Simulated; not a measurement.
# O6Ti2Co2, PBE: a self-consistent calculation at fixed positions

Program: an electronic-structure code (development build), plane waves with its own PAW datasets. The cell is strained, with displaced atoms. It was generated, and needn't be a real material.

## Input

Lengths are in Å, energies in eV and positions fractional. Keys for the starting density, mixing and convergence are left out.

```yaml
crystal:
  lattice:
    - [2.390715, -4.599115, -0.022239]
    - [-0.028972, 2.88248, -4.247599]
    - [3.195091, 4.571765, 0.041672]
  atoms:
    - { symbol: O, position: [0.542276, 0.758308, 0.659352] }
    - { symbol: O, position: [0.29353, 0.098254, 0.689458] }
    - { symbol: O, position: [0.828645, 0.439253, 0.618654] }
    - { symbol: O, position: [0.526136, 0.274276, 0.34908] }
    - { symbol: O, position: [0.652786, 0.870221, 0.355856] }
    - { symbol: O, position: [0.104815, 0.531057, 0.338109] }
    - { symbol: Ti, position: [0.151576, 0.90571, 0.422291] }
    - { symbol: Ti, position: [0.852924, 0.128202, 0.571279] }
    - { symbol: Co, position: [0.304925, 0.634905, 0.083528] }
    - { symbol: Co, position: [0.635942, 0.323049, 0.983976] }
kpoints:
  mp_grid: { grid: [4, 4, 4], shift: [0.5, 0.0, 0.0] }
magnetization:
  spin_polarized: false
scf:
  occupations: { method: methfessel_paxton, width: 0.021 }
  lower_state_search: "off"
hamiltonian:
  pseudopotentials: { kind: paw }
  xc: pbe
basis:
  ecutwfc: 420
```

## Result

- Free energy: -18650.2473 eV per cell, -1865.0247 eV per atom (its zero depends on the PAW datasets)
- Energy extrapolated to zero smearing: -18650.2473 eV per cell
- Valence electrons: 94
- k-points at the start of the run: 32
- Spin: not polarised

Electrons near each atom are the smooth valence density's integral over a sphere (radii in Å: O 0.95, Ti 1.40, Co 1.39). The spheres may overlap, only waves up to 11 Å⁻¹ are summed, and the values aren't ionic charges.

| Atom | Electrons |
|---|---|
| O 1 | 5.67 |
| O 2 | 5.69 |
| O 3 | 5.64 |
| O 4 | 5.71 |
| O 5 | 5.69 |
| O 6 | 5.67 |
| Ti 7 | 11.52 |
| Ti 8 | 12.93 |
| Co 9 | 16.55 |
| Co 10 | 16.24 |

Long-wave Fourier components of the smooth valence density, as the integral over the cell of the density times exp(-iG·r), in electrons:

| h k l | d, Å | Re | Im |
|---|---|---|---|
| 0 0 1 | 4.736 | -7.34 | -6.20 |
| 1 0 0 | 4.278 | -11.7 | 0.00 |
| 0 1 0 | 4.267 | -4.96 | -3.72 |
| 1 -1 -1 | 4.250 | -10.8 | -7.42 |
| 1 0 -1 | 3.813 | -6.11 | -4.89 |
| 1 -1 0 | 3.790 | -17.8 | -1.59 |
| 0 1 1 | 3.749 | -12.1 | 4.02 |
| 0 1 -1 | 2.796 | -28.4 | -7.38 |
| 1 0 1 | 2.777 | -25.5 | -3.18 |
| 1 -1 -2 | 2.771 | -26.9 | -8.72 |
| 2 -1 -1 | 2.592 | 26.6 | 13.2 |
| 1 1 0 | 2.586 | 23.9 | 2.90 |
| 1 -2 -1 | 2.567 | 18.7 | 4.60 |
| 1 0 -2 | 2.411 | 0.85 | 4.61 |

This state isn't known to be the ground state. Spin polarisation was switched off, and a magnetic state may lie much lower.
